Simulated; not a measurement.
# Mn2Ba2Ge2, PBE0: a self-consistent calculation at fixed positions

Program: an electronic-structure code (development build), plane waves with its own PAW datasets. The cell matches entry 9008362 of the Crystallography Open Database, at 1.036 times its volume per atom.

## Input

Lengths are in Å, energies in eV and positions fractional. Keys for the starting density, mixing and convergence are left out.

```yaml
crystal:
  lattice:
    - [4.553566, 0.0, 0.0]
    - [0.0, 4.553566, 0.0]
    - [0.0, 0.0, 8.014277]
  atoms:
    - { symbol: Mn, position: [0.0, 0.0, 0.0], spin: 4.5 }
    - { symbol: Mn, position: [0.5, 0.5, 0.0], spin: -4.5 }
    - { symbol: Ba, position: [0.5, 0.0, 0.668] }
    - { symbol: Ba, position: [0.0, 0.5, 0.332] }
    - { symbol: Ge, position: [0.5, 0.0, 0.1905] }
    - { symbol: Ge, position: [0.0, 0.5, 0.8095] }
kpoints:
  mp_grid: { grid: [4, 4, 3], shift: [0, 0, 0] }
magnetization:
  spin_polarized: true
scf:
  occupations: { method: fermi_dirac }
hamiltonian:
  pseudopotentials: { kind: paw }
  xc: pbe0
basis:
  ecutwfc: 420
```

## Result

- Free energy: -28297.9067 eV per cell, -4716.3178 eV per atom (its zero depends on the PAW datasets)
- Energy extrapolated to zero smearing: -28297.9011 eV per cell
- Valence electrons: 78
- k-points at the start of the run: 12
- Spin: collinear
- Total spin moment of the cell: about 0.1 μB

Electrons near each atom are the smooth valence density's integral over a sphere (radii in Å: Mn 1.40, Ba 1.40, Ge 1.40). The spheres may overlap, only waves up to 11 Å⁻¹ are summed, and the values aren't ionic charges. The spin moments are the program's own, from other spheres that don't overlap.

| Atom | Electrons | Spin moment, μB |
|---|---|---|
| Mn 1 | 13.92 | 4.40 |
| Mn 2 | 13.92 | -4.38 |
| Ba 3 | 7.36 | -0.01 |
| Ba 4 | 7.36 | -0.01 |
| Ge 5 | 12.96 | 0.01 |
| Ge 6 | 12.96 | 0.01 |

Long-wave Fourier components of the smooth valence density, as its integral over the cell times exp(-iG·r), in electrons:

| h k l | d, Å | Re | Im |
|---|---|---|---|
| 0 0 1 | 8.014 | 29.7 | 0.00 |
| 0 0 2 | 4.007 | 1.59 | 0.00 |
| 0 1 1 | 3.959 | 0.00 | -12.0 |
| 0 1 -1 | 3.959 | 0.00 | 12.0 |
| 1 0 1 | 3.959 | 0.00 | 12.0 |
| 1 0 -1 | 3.959 | 0.00 | -12.0 |
| 1 1 0 | 3.220 | -6.54 | 0.00 |
| 1 -1 0 | 3.220 | -6.54 | 0.00 |
| 0 1 2 | 3.008 | 0.00 | -19.0 |
| 0 1 -2 | 3.008 | 0.00 | 19.0 |
| 1 0 2 | 3.008 | 0.00 | 19.0 |
| 1 0 -2 | 3.008 | 0.00 | -19.0 |
| 1 1 1 | 2.988 | 17.0 | 0.00 |
| 1 1 -1 | 2.988 | 17.0 | 0.00 |

This state isn't known to be the ground state.
